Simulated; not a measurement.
# Co4C2, BLYP: a self-consistent calculation at fixed positions

Program: an electronic-structure code (development build), plane waves with its own PAW datasets. The cell matches entry 1528415 of the Crystallography Open Database, at 1.003 times its volume per atom.

## Input

Lengths are in Å, energies in eV and positions fractional. Keys for the starting density, mixing and convergence are left out.

```yaml
crystal:
  lattice:
    - [2.900173, 0.0, 0.0]
    - [0.0, 4.451524, 0.0]
    - [0.0, 0.0, 4.375639]
  atoms:
    - { symbol: Co, position: [0.0, 0.347, 0.258] }
    - { symbol: Co, position: [0.5, 0.153, 0.758] }
    - { symbol: Co, position: [0.0, 0.653, 0.742] }
    - { symbol: Co, position: [0.5, 0.847, 0.242] }
    - { symbol: C, position: [0.0, 0.0, 0.0] }
    - { symbol: C, position: [0.5, 0.5, 0.5] }
kpoints:
  mp_grid: { grid: [6, 4, 4], shift: [0.5, 0.0, 0.5] }
magnetization:
  spin_polarized: false
scf:
  occupations: { method: fermi_dirac }
  lower_state_search: "off"
hamiltonian:
  pseudopotentials: { kind: paw }
  xc: blyp
basis:
  ecutwfc: 420
```

## Result

- Free energy: -21039.7205 eV per cell, -3506.6201 eV per atom (its zero depends on the PAW datasets)
- Energy extrapolated to zero smearing: -21039.6179 eV per cell
- Valence electrons: 76
- k-points at the start of the run: 18
- Spin: not polarised

Electrons near each atom are the smooth valence density's integral over a sphere (radii in Å: Co 1.39, C 1.06). The spheres may overlap, only waves up to 11 Å⁻¹ are summed, and the values aren't ionic charges.

| Atom | Electrons |
|---|---|
| Co 1 | 17.42 |
| Co 2 | 17.42 |
| Co 3 | 17.42 |
| Co 4 | 17.42 |
| C 5 | 4.18 |
| C 6 | 4.18 |

Long-wave Fourier components of the smooth valence density, as its integral over the cell times exp(-iG·r), in electrons:

| h k l | d, Å | Re | Im |
|---|---|---|---|
| 0 1 1 | 3.120 | 6.33 | 0.00 |
| 0 1 -1 | 3.120 | 6.33 | 0.00 |
| 1 1 0 | 2.430 | -21.9 | 0.00 |
| 1 -1 0 | 2.430 | -21.9 | 0.00 |
| 1 0 1 | 2.417 | 1.33 | 0.00 |
| 1 0 -1 | 2.417 | 1.33 | 0.00 |
| 0 2 0 | 2.226 | -11.3 | 0.00 |
| 0 0 2 | 2.188 | -38.0 | 0.00 |
| 1 1 1 | 2.124 | -33.0 | 0.00 |
| 1 1 -1 | 2.124 | 33.0 | 0.00 |
| 1 -1 1 | 2.124 | 33.0 | 0.00 |
| 1 -1 -1 | 2.124 | -33.0 | 0.00 |
| 0 2 1 | 1.984 | 35.6 | 0.00 |
| 0 2 -1 | 1.984 | -35.6 | 0.00 |

This state isn't known to be the ground state.
